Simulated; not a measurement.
# O9Si6ZrSnPd, a composed functional: a self-consistent calculation at fixed positions

Program: an electronic-structure code (development build), plane waves with its own PAW datasets. The cell is a stack of two films. It was generated, and needn't be a real material.

## Input

Lengths are in Å, energies in eV and positions fractional. Keys for the starting density, mixing and convergence are left out.

```yaml
crystal:
  lattice:
    - [4.730093, 0.005051, -0.088899]
    - [2.360671, -4.056536, -0.00278]
    - [-0.271635, -0.147021, 14.424318]
  atoms:
    - { symbol: O, position: [0.667713, 0.484424, 0.296842] }
    - { symbol: O, position: [0.332819, 0.583395, 0.535338] }
    - { symbol: O, position: [0.367071, 0.842515, 0.065979] }
    - { symbol: O, position: [0.270158, 0.086243, 0.365904] }
    - { symbol: O, position: [0.934878, 0.396167, 0.594369] }
    - { symbol: O, position: [0.23068, 0.397314, 0.119596] }
    - { symbol: Si, position: [0.980489, 0.164103, 0.287263] }
    - { symbol: Si, position: [0.0509, 0.547979, 0.532184] }
    - { symbol: Si, position: [0.401293, 0.183051, 0.04235] }
    - { symbol: O, position: [0.977847, 0.947424, 0.204551] }
    - { symbol: O, position: [0.823251, 0.785394, 0.443088] }
    - { symbol: O, position: [0.623359, 0.132899, 0.692041] }
    - { symbol: Si, position: [0.603906, 0.777463, 0.360883] }
    - { symbol: Si, position: [0.594552, 0.350727, 0.60812] }
    - { symbol: Si, position: [0.228449, 0.707073, 0.124077] }
    - { symbol: Zr, position: [0.076512, 0.795423, 0.950546] }
    - { symbol: Sn, position: [0.082384, 0.840756, 0.787553] }
    - { symbol: Pd, position: [0.410398, 0.144585, 0.834391] }
kpoints:
  mp_grid: { grid: [5, 5, 2], shift: [0.5, 0.5, 0.0] }
magnetization:
  spin_polarized: false
scf:
  occupations: { method: cold, width: 0.0478 }
  lower_state_search: "off"
hamiltonian:
  pseudopotentials: { kind: paw }
  xc: { exchange: r2scan, correlation: pbesol }
basis:
  ecutwfc: 500
```

## Result

- Free energy: -26211.4893 eV per cell, -1456.1939 eV per atom (its zero depends on the PAW datasets)
- Energy extrapolated to zero smearing: -26211.4892 eV per cell
- Valence electrons: 122
- k-points at the start of the run: 26
- Spin: not polarised

Electrons near each atom are the smooth valence density's integral over a sphere (radii in Å: O 0.95, Si 1.40, Zr 1.40, Sn 1.40, Pd 1.40). The spheres may overlap, only waves up to 11 Å⁻¹ are summed, and the values aren't ionic charges.

| Atom | Electrons |
|---|---|
| O 1 | 6.13 |
| O 2 | 6.21 |
| O 3 | 6.18 |
| O 4 | 6.06 |
| O 5 | 6.07 |
| O 6 | 6.26 |
| Si 7 | 6.92 |
| Si 8 | 8.10 |
| Si 9 | 5.73 |
| O 10 | 5.99 |
| O 11 | 6.02 |
| O 12 | 5.84 |
| Si 13 | 7.27 |
| Si 14 | 6.49 |
| Si 15 | 8.18 |
| Zr 16 | 10.30 |
| Sn 17 | 12.48 |
| Pd 18 | 17.22 |

Long-wave Fourier components of the smooth valence density, as its integral over the cell times exp(-iG·r), in electrons:

| h k l | d, Å | Re | Im |
|---|---|---|---|
| 0 0 1 | 14.414 | 7.03 | 10.9 |
| 0 0 2 | 7.207 | -6.56 | 9.89 |
| 0 0 3 | 4.805 | -12.3 | -4.35 |
| 1 0 0 | 4.088 | 3.11 | -20.2 |
| 1 1 0 | 4.082 | 1.28 | 15.8 |
| 0 1 0 | 4.058 | 14.5 | 4.61 |
| 1 0 -1 | 3.978 | -6.77 | -15.5 |
| 1 1 -1 | 3.951 | 21.2 | 11.7 |
| 0 1 1 | 3.928 | 20.3 | 12.9 |
| 1 1 1 | 3.905 | -14.3 | 5.93 |
| 1 0 1 | 3.889 | 4.94 | -22.9 |
| 0 1 -1 | 3.886 | 8.82 | -5.72 |
| 1 0 -2 | 3.623 | -0.83 | -1.32 |
| 0 0 4 | 3.604 | -6.11 | -21.4 |

This state isn't known to be the ground state.
